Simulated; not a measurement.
# SrGa2, PBE: a self-consistent calculation at fixed positions

Program: an electronic-structure code (development build), plane waves with its own PAW datasets. The cell is a known structure type with other elements put in, at an estimated volume. It was generated, and needn't be a real material.

## Input

Lengths are in Å, energies in eV and positions fractional. Keys for the starting density, mixing and convergence are left out.

```yaml
crystal:
  lattice:
    - [4.167154, 0.0, 0.0]
    - [-2.083577, 3.608863, 0.0]
    - [0.0, 0.0, 5.244481]
  atoms:
    - { symbol: Sr, position: [0.0, 0.0, 0.0] }
    - { symbol: Ga, position: [0.3333, 0.6667, 0.406] }
    - { symbol: Ga, position: [0.6667, 0.3333, 0.594] }
kpoints:
  mp_grid: { grid: [5, 5, 4], shift: [0.0, 0.0, 0.0] }
magnetization:
  spin_polarized: false
scf:
  occupations: { method: fermi_dirac }
  lower_state_search: "off"
hamiltonian:
  pseudopotentials: { kind: paw }
  xc: pbe
basis:
  ecutwfc: 420
```

## Result

- Free energy: -11111.3420 eV per cell, -3703.7807 eV per atom (its zero depends on the PAW datasets)
- Energy extrapolated to zero smearing: -11111.3228 eV per cell
- Valence electrons: 36
- k-points at the start of the run: 33
- Spin: not polarised

Electrons near each atom are the smooth valence density's integral over a sphere (radii in Å: Sr 1.40, Ga 1.40). The spheres may overlap, only waves up to 11 Å⁻¹ are summed, and the values aren't ionic charges.

| Atom | Electrons |
|---|---|
| Sr 1 | 8.04 |
| Ga 2 | 12.07 |
| Ga 3 | 12.07 |

Long-wave Fourier components of the smooth valence density, as its integral over the cell times exp(-iG·r), in electrons:

| h k l | d, Å | Re | Im |
|---|---|---|---|
| 0 0 1 | 5.245 | -11.5 | 0.00 |
| 1 0 0 | 3.609 | -4.38 | 0.00 |
| 0 1 0 | 3.609 | -4.38 | 0.00 |
| 1 -1 0 | 3.609 | -4.39 | 0.00 |
| 1 0 1 | 2.973 | 3.30 | 0.00 |
| 1 0 -1 | 2.973 | 20.7 | 0.00 |
| 0 1 1 | 2.973 | 20.7 | 0.00 |
| 0 1 -1 | 2.973 | 3.30 | 0.00 |
| 1 -1 1 | 2.973 | 20.7 | 0.00 |
| 1 -1 -1 | 2.973 | 3.32 | 0.00 |
| 0 0 2 | 2.622 | 10.1 | 0.00 |
| 0 1 2 | 2.121 | -11.6 | 0.00 |
| 0 1 -2 | 2.121 | 11.6 | 0.00 |
| 1 0 2 | 2.121 | 11.6 | 0.00 |

This state isn't known to be the ground state.
